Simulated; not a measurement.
# Tb2Al3Si2, r2SCAN +U: a self-consistent calculation at fixed positions

Program: an electronic-structure code (development build), plane waves with its own PAW datasets. The cell is a slab in vacuum. It was generated, and needn't be a real material.

## Input

Lengths are in Å, energies in eV and positions fractional. Keys for the starting density, mixing and convergence are left out.

```yaml
crystal:
  lattice:
    - [8.086807, 0.0, 0.0]
    - [-1.289259, -4.075268, 0.0]
    - [0.0, 0.0, 12.159801]
  atoms:
    - { symbol: Tb, position: [0.660426, 0.303896, 0.348688], spin: 6.0 }
    - { symbol: Tb, position: [0.723936, 0.382536, 0.025598], spin: 6.0 }
    - { symbol: Al, position: [0.031147, 0.994846, 0.021206], spin: 0.0 }
    - { symbol: Al, position: [0.323842, 0.128451, 0.186099], spin: 0.0 }
    - { symbol: Al, position: [0.063146, 0.501666, 0.205481], spin: 0.0 }
    - { symbol: Si, position: [0.84709, 0.922828, 0.206363], spin: 0.0 }
    - { symbol: Si, position: [0.529321, 0.738197, 0.186298], spin: 0.0 }
kpoints:
  mp_grid: { grid: [3, 5, 1], shift: [0.5, 0.5, 0.0] }
magnetization:
  spin_polarized: true
scf:
  occupations: { method: gaussian, width: 0.1116 }
hamiltonian:
  pseudopotentials: { kind: paw }
  xc: r2scan
  hubbard:
    projectors: all-electron-ortho-atomic
    sites: [{ species: Tb, l: f, u_eff: 4.81 }]
basis:
  ecutwfc: 500
```

## Result

- Free energy: -22809.8381 eV per cell, -3258.5483 eV per atom (its zero depends on the PAW datasets)
- Energy extrapolated to zero smearing: -22809.8303 eV per cell
- Valence electrons: 55
- k-points at the start of the run: 8
- Spin: collinear
- Total spin moment of the cell: about 13.9 μB

Electrons near each atom are the smooth valence density's integral over a sphere (radii in Å: Tb 1.40, Al 1.40, Si 1.40). The spheres may overlap, only waves up to 11 Å⁻¹ are summed, and the values aren't ionic charges. The spin moments are the program's own, from other spheres that don't overlap.

| Atom | Electrons | Spin moment, μB |
|---|---|---|
| Tb 1 | 16.58 | 6.39 |
| Tb 2 | 16.57 | 6.27 |
| Al 3 | 1.80 | 0.00 |
| Al 4 | 1.83 | 0.05 |
| Al 5 | 1.82 | -0.01 |
| Si 6 | 3.29 | -0.03 |
| Si 7 | 3.22 | -0.04 |

Long-wave Fourier components of the smooth valence density, as its integral over the cell times exp(-iG·r), in electrons:

| h k l | d, Å | Re | Im |
|---|---|---|---|
| 0 0 1 | 12.160 | 14.4 | -30.3 |
| 1 0 0 | 7.710 | -9.69 | 31.2 |
| 1 0 1 | 6.511 | 18.6 | 15.1 |
| 1 0 -1 | 6.511 | -10.4 | 0.01 |
| 0 0 2 | 6.080 | 4.20 | 3.32 |
| 1 0 2 | 4.774 | -5.42 | 2.63 |
| 1 0 -2 | 4.774 | 8.74 | 15.1 |
| 1 -1 0 | 4.158 | -13.3 | -20.4 |
| 0 1 0 | 4.075 | -12.3 | -19.8 |
| 0 0 3 | 4.053 | 21.7 | -7.63 |
| 1 -1 1 | 3.934 | -9.46 | 1.85 |
| 1 -1 -1 | 3.934 | 7.71 | -11.1 |
| 0 1 1 | 3.864 | -15.8 | 3.22 |
| 0 1 -1 | 3.864 | 4.08 | -4.84 |

This state isn't known to be the ground state. An open f shell has many self-consistent states, and a run often ends in a higher one.
